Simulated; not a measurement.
# CeFe5, r2SCAN: a self-consistent calculation at fixed positions

Program: an electronic-structure code (development build), plane waves with its own PAW datasets. The cell is a known structure type with other elements put in, at an estimated volume. It was generated, and needn't be a real material.

## Input

Lengths are in Å, energies in eV and positions fractional. Keys for the starting density, mixing and convergence are left out.

```yaml
crystal:
  lattice:
    - [4.985515, 0.0, 0.0]
    - [-2.492758, 4.317587, 0.0]
    - [0.0, 0.0, 4.171349]
  atoms:
    - { symbol: Ce, position: [0.0, 0.0, 0.0] }
    - { symbol: Fe, position: [0.3333, 0.6667, 0.0] }
    - { symbol: Fe, position: [0.6666, 0.3333, 0.0] }
    - { symbol: Fe, position: [0.5, 0.0, 0.5] }
    - { symbol: Fe, position: [0.5, 0.5, 0.5] }
    - { symbol: Fe, position: [0.0, 0.5, 0.5] }
kpoints:
  mp_grid: { grid: [4, 4, 4], shift: [0.0, 0.0, 0.5] }
magnetization:
  spin_polarized: false
scf:
  occupations: { method: fermi_dirac }
  lower_state_search: standard
hamiltonian:
  pseudopotentials: { kind: paw }
  xc: r2scan
basis:
  ecutwfc: 500
```

## Result

- Free energy: -29014.1957 eV per cell, -4835.6993 eV per atom (its zero depends on the PAW datasets)
- Energy extrapolated to zero smearing: -29013.9087 eV per cell
- Valence electrons: 92
- k-points at the start of the run: 14
- Spin: not polarised

Electrons near each atom are the smooth valence density's integral over a sphere (radii in Å: Ce 1.40, Fe 1.40). The spheres may overlap, only waves up to 11 Å⁻¹ are summed, and the values aren't ionic charges.

| Atom | Electrons |
|---|---|
| Ce 1 | 9.38 |
| Fe 2 | 15.84 |
| Fe 3 | 15.84 |
| Fe 4 | 15.88 |
| Fe 5 | 15.88 |
| Fe 6 | 15.88 |

Long-wave Fourier components of the smooth valence density, as its integral over the cell times exp(-iG·r), in electrons:

| h k l | d, Å | Re | Im |
|---|---|---|---|
| 0 1 0 | 4.318 | -19.6 | 0.00 |
| 1 0 0 | 4.318 | -19.6 | 0.00 |
| 1 -1 0 | 4.318 | -19.6 | 0.00 |
| 0 0 1 | 4.171 | -6.23 | 0.00 |
| 0 1 1 | 3.000 | 4.50 | 0.00 |
| 0 1 -1 | 3.000 | 4.50 | 0.00 |
| 1 0 1 | 3.000 | 4.49 | 0.00 |
| 1 0 -1 | 3.000 | 4.49 | 0.00 |
| 1 -1 1 | 3.000 | 4.49 | 0.00 |
| 1 -1 -1 | 3.000 | 4.49 | 0.00 |
| 1 1 0 | 2.493 | 13.1 | 0.01 |
| 1 -2 0 | 2.493 | 13.1 | 0.01 |
| 2 -1 0 | 2.493 | 13.1 | 0.01 |
| 0 2 0 | 2.159 | 19.9 | 0.00 |

This state isn't known to be the ground state.
